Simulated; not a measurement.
# C3GeH6, PBE: a self-consistent calculation at fixed positions

Program: an electronic-structure code (development build), plane waves with its own PAW datasets. The system is an isolated atom, molecule or cluster in a periodic box.

## Input

Lengths are in Å, energies in eV and positions fractional. Keys for the starting density, mixing and convergence are left out.

```yaml
crystal:
  lattice:
    - [13.108191, 0.0, 0.0]
    - [0.0, 16.415128, 0.0]
    - [0.0, 0.0, 14.186637]
  atoms:
    - { symbol: C, position: [0.542200675, 0.35875575, 0.573301586] }
    - { symbol: C, position: [0.523673682, 0.441764703, 0.533487552] }
    - { symbol: Ge, position: [0.506779425, 0.52914102, 0.491078634] }
    - { symbol: C, position: [0.480718297, 0.635128549, 0.433255997] }
    - { symbol: H, position: [0.601333797, 0.363250184, 0.631639786] }
    - { symbol: H, position: [0.47919501, 0.333854785, 0.600023255] }
    - { symbol: H, position: [0.57869947, 0.318352222, 0.521664908] }
    - { symbol: H, position: [0.512220072, 0.681647778, 0.480721308] }
    - { symbol: H, position: [0.398666203, 0.64526985, 0.424935708] }
    - { symbol: H, position: [0.516995739, 0.636923147, 0.368360214] }
kpoints:
  mp_grid: { grid: [1, 1, 1], shift: [0.0, 0.0, 0.0] }
magnetization:
  spin_polarized: false
scf:
  occupations: { method: gaussian, width: 0.0464 }
  lower_state_search: "off"
hamiltonian:
  pseudopotentials: { kind: paw }
  xc: pbe
basis:
  ecutwfc: 420
```

## Result

- Free energy: -5138.9703 eV per cell, -513.8970 eV per atom (its zero depends on the PAW datasets)
- Energy extrapolated to zero smearing: -5138.9703 eV per cell
- Valence electrons: 32
- k-points at the start of the run: 1
- Spin: not polarised

Electrons near each atom are the smooth valence density's integral over a sphere (radii in Å: C 1.06, Ge 1.40, H 0.66). The spheres may overlap, only waves up to 11 Å⁻¹ are summed, and the values aren't ionic charges.

| Atom | Electrons |
|---|---|
| C 1 | 4.68 |
| C 2 | 4.20 |
| Ge 3 | 13.83 |
| C 4 | 4.45 |
| H 5 | 0.82 |
| H 6 | 1.00 |
| H 7 | 0.86 |
| H 8 | 0.85 |
| H 9 | 0.86 |
| H 10 | 0.94 |

Long-wave Fourier components of the smooth valence density, as its integral over the cell times exp(-iG·r), in electrons:

| h k l | d, Å | Re | Im |
|---|---|---|---|
| 0 1 0 | 16.415 | -25.6 | 0.78 |
| 0 0 1 | 14.187 | -29.5 | 0.42 |
| 1 0 0 | 13.108 | -30.4 | 2.25 |
| 0 1 1 | 10.734 | 28.9 | -1.10 |
| 0 1 -1 | 10.734 | 18.9 | -0.80 |
| 1 1 0 | 10.243 | 26.7 | -2.68 |
| 1 -1 0 | 10.243 | 22.2 | -0.72 |
| 1 0 1 | 9.628 | 26.8 | -2.26 |
| 1 0 -1 | 9.628 | 29.4 | -1.72 |
| 1 1 1 | 8.305 | -28.6 | 3.09 |
| 1 1 -1 | 8.305 | -21.0 | 2.15 |
| 1 -1 1 | 8.305 | -15.5 | 0.06 |
| 1 -1 -1 | 8.305 | -26.4 | 0.78 |
| 0 2 0 | 8.208 | 11.9 | -2.13 |

This state isn't known to be the ground state.
